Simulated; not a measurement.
# ThTi2O6, PBEsol: a self-consistent calculation at fixed positions

Program: an electronic-structure code (development build), plane waves with its own PAW datasets. The cell is strained, with displaced atoms. It was generated, and needn't be a real material.

## Input

Lengths are in Å, energies in eV and positions fractional. Keys for the starting density, mixing and convergence are left out.

```yaml
crystal:
  lattice:
    - [-0.020787, 3.826287, 0.026411]
    - [4.960587, -1.939825, 0.003379]
    - [-1.562062, 1.878833, -6.411369]
  atoms:
    - { symbol: Th, position: [0.007768, 0.982314, 0.989132] }
    - { symbol: Ti, position: [0.818208, 0.24832, 0.60815] }
    - { symbol: Ti, position: [0.183858, 0.744507, 0.390808] }
    - { symbol: O, position: [0.986784, 0.664768, 0.694314] }
    - { symbol: O, position: [0.023487, 0.372539, 0.322182] }
    - { symbol: O, position: [0.647652, 0.199655, 0.887784] }
    - { symbol: O, position: [0.310917, 0.789293, 0.115029] }
    - { symbol: O, position: [0.293997, 0.149084, 0.57518] }
    - { symbol: O, position: [0.721165, 0.851774, 0.410474] }
kpoints:
  mp_grid: { grid: [5, 4, 3], shift: [0.0, 0.0, 0.0] }
magnetization:
  spin_polarized: false
scf:
  occupations: { method: fermi_dirac }
  lower_state_search: "off"
hamiltonian:
  pseudopotentials: { kind: paw }
  xc: pbesol
basis:
  ecutwfc: 420
```

## Result

- Free energy: -21383.6377 eV per cell, -2375.9597 eV per atom (its zero depends on the PAW datasets)
- Energy extrapolated to zero smearing: -21383.6377 eV per cell
- Valence electrons: 72
- k-points at the start of the run: 31
- Spin: not polarised

Electrons near each atom are the smooth valence density's integral over a sphere (radii in Å: Th 1.40, Ti 1.40, O 0.95). The spheres may overlap, only waves up to 11 Å⁻¹ are summed, and the values aren't ionic charges.

| Atom | Electrons |
|---|---|
| Th 1 | 8.63 |
| Ti 2 | 11.62 |
| Ti 3 | 12.07 |
| O 4 | 5.72 |
| O 5 | 5.71 |
| O 6 | 5.71 |
| O 7 | 5.73 |
| O 8 | 5.71 |
| O 9 | 5.71 |

Long-wave Fourier components of the smooth valence density, as its integral over the cell times exp(-iG·r), in electrons:

| h k l | d, Å | Re | Im |
|---|---|---|---|
| 0 0 1 | 6.419 | -12.9 | 0.25 |
| 0 1 0 | 4.808 | 9.94 | 1.72 |
| 0 1 -1 | 4.381 | -8.32 | -0.35 |
| 1 -1 1 | 3.510 | 14.5 | -0.81 |
| 1 0 0 | 3.502 | 14.2 | -1.16 |
| 0 1 1 | 3.472 | 17.3 | 2.15 |
| 1 -1 0 | 3.376 | -17.6 | -1.99 |
| 1 0 1 | 3.327 | -16.3 | -0.58 |
| 0 0 2 | 3.209 | 6.97 | 1.75 |
| 0 1 -2 | 3.022 | 17.3 | -1.13 |
| 1 0 -1 | 2.872 | 3.92 | -0.03 |
| 1 -1 2 | 2.850 | 1.95 | -0.15 |
| 1 -1 -1 | 2.645 | -4.53 | -1.84 |
| 1 0 2 | 2.602 | -4.92 | -0.24 |

This state isn't known to be the ground state.
